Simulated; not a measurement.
# Cd2Sb4Se6B3Si, r2SCAN: a self-consistent calculation at fixed positions

Program: an electronic-structure code (development build), plane waves with its own PAW datasets. The cell is a crystal's, with a point defect. It was generated, and needn't be a real material.

## Input

Lengths are in Å, energies in eV and positions fractional. Keys for the starting density, mixing and convergence are left out.

```yaml
crystal:
  lattice:
    - [-0.014056, 3.582034, -0.009521]
    - [9.392774, -1.827672, 0.017978]
    - [-4.140737, 1.832238, -9.471999]
  atoms:
    - { symbol: Cd, position: [0.357887, 0.132537, 0.460576] }
    - { symbol: Cd, position: [0.690685, 0.847102, 0.530429] }
    - { symbol: Sb, position: [0.069577, 0.330572, 0.218463] }
    - { symbol: Sb, position: [0.902381, 0.702573, 0.776868] }
    - { symbol: Sb, position: [0.736607, 0.349408, 0.920036] }
    - { symbol: Sb, position: [0.300881, 0.729065, 0.153895] }
    - { symbol: Se, position: [0.325283, 0.514758, 0.860084] }
    - { symbol: Se, position: [0.730861, 0.494052, 0.138847] }
    - { symbol: Se, position: [0.095657, 0.184484, 0.966039] }
    - { symbol: Se, position: [0.932035, 0.821067, 0.008293] }
    - { symbol: Se, position: [0.453274, 0.12835, 0.192016] }
    - { symbol: Se, position: [0.572396, 0.850375, 0.790749] }
    - { symbol: B, position: [0.177215, 0.088826, 0.645913] }
    - { symbol: Si, position: [0.899439, 0.945816, 0.349299] }
    - { symbol: B, position: [0.822469, 0.345463, 0.554031] }
    - { symbol: B, position: [0.109967, 0.677879, 0.478857] }
kpoints:
  mp_grid: { grid: [5, 2, 2], shift: [0.5, 0.5, 0.5] }
magnetization:
  spin_polarized: false
scf:
  occupations: { method: fermi_dirac }
  lower_state_search: "off"
hamiltonian:
  pseudopotentials: { kind: paw }
  xc: r2scan
basis:
  ecutwfc: 500
```

## Result

- Free energy: -76484.6216 eV per cell, -4780.2889 eV per atom (its zero depends on the PAW datasets)
- Energy extrapolated to zero smearing: -76484.4928 eV per cell
- Valence electrons: 209
- k-points at the start of the run: 10
- Spin: not polarised

Electrons near each atom are the smooth valence density's integral over a sphere (radii in Å: Cd 1.40, Sb 1.40, Se 1.40, B 1.15, Si 1.40). The spheres may overlap, only waves up to 11 Å⁻¹ are summed, and the values aren't ionic charges.

| Atom | Electrons |
|---|---|
| Cd 1 | 19.21 |
| Cd 2 | 19.02 |
| Sb 3 | 13.33 |
| Sb 4 | 14.12 |
| Sb 5 | 13.70 |
| Sb 6 | 13.11 |
| Se 7 | 15.27 |
| Se 8 | 15.73 |
| Se 9 | 15.40 |
| Se 10 | 15.48 |
| Se 11 | 15.20 |
| Se 12 | 15.95 |
| B 13 | 2.23 |
| Si 14 | 3.55 |
| B 15 | 2.03 |
| B 16 | 2.21 |

Long-wave Fourier components of the smooth valence density, as its integral over the cell times exp(-iG·r), in electrons:

| h k l | d, Å | Re | Im |
|---|---|---|---|
| 0 0 1 | 9.461 | 38.1 | -2.82 |
| 0 1 0 | 8.596 | 7.51 | 6.96 |
| 0 1 -1 | 8.211 | -3.22 | -1.86 |
| 0 1 1 | 5.378 | -60.1 | -5.65 |
| 0 1 -2 | 5.098 | 11.4 | -8.47 |
| 0 0 2 | 4.731 | 12.0 | 1.32 |
| 0 2 -1 | 4.685 | 9.97 | 10.5 |
| 0 2 0 | 4.298 | -31.5 | 8.31 |
| 0 2 -2 | 4.105 | -9.18 | 0.44 |
| 0 1 2 | 3.582 | 31.1 | -9.33 |
| 1 -1 1 | 3.506 | -20.3 | 12.8 |
| 1 0 0 | 3.493 | -5.97 | 5.28 |
| 0 1 -3 | 3.441 | -20.3 | -2.12 |
| 0 2 1 | 3.429 | -20.3 | 4.65 |

This state isn't known to be the ground state.
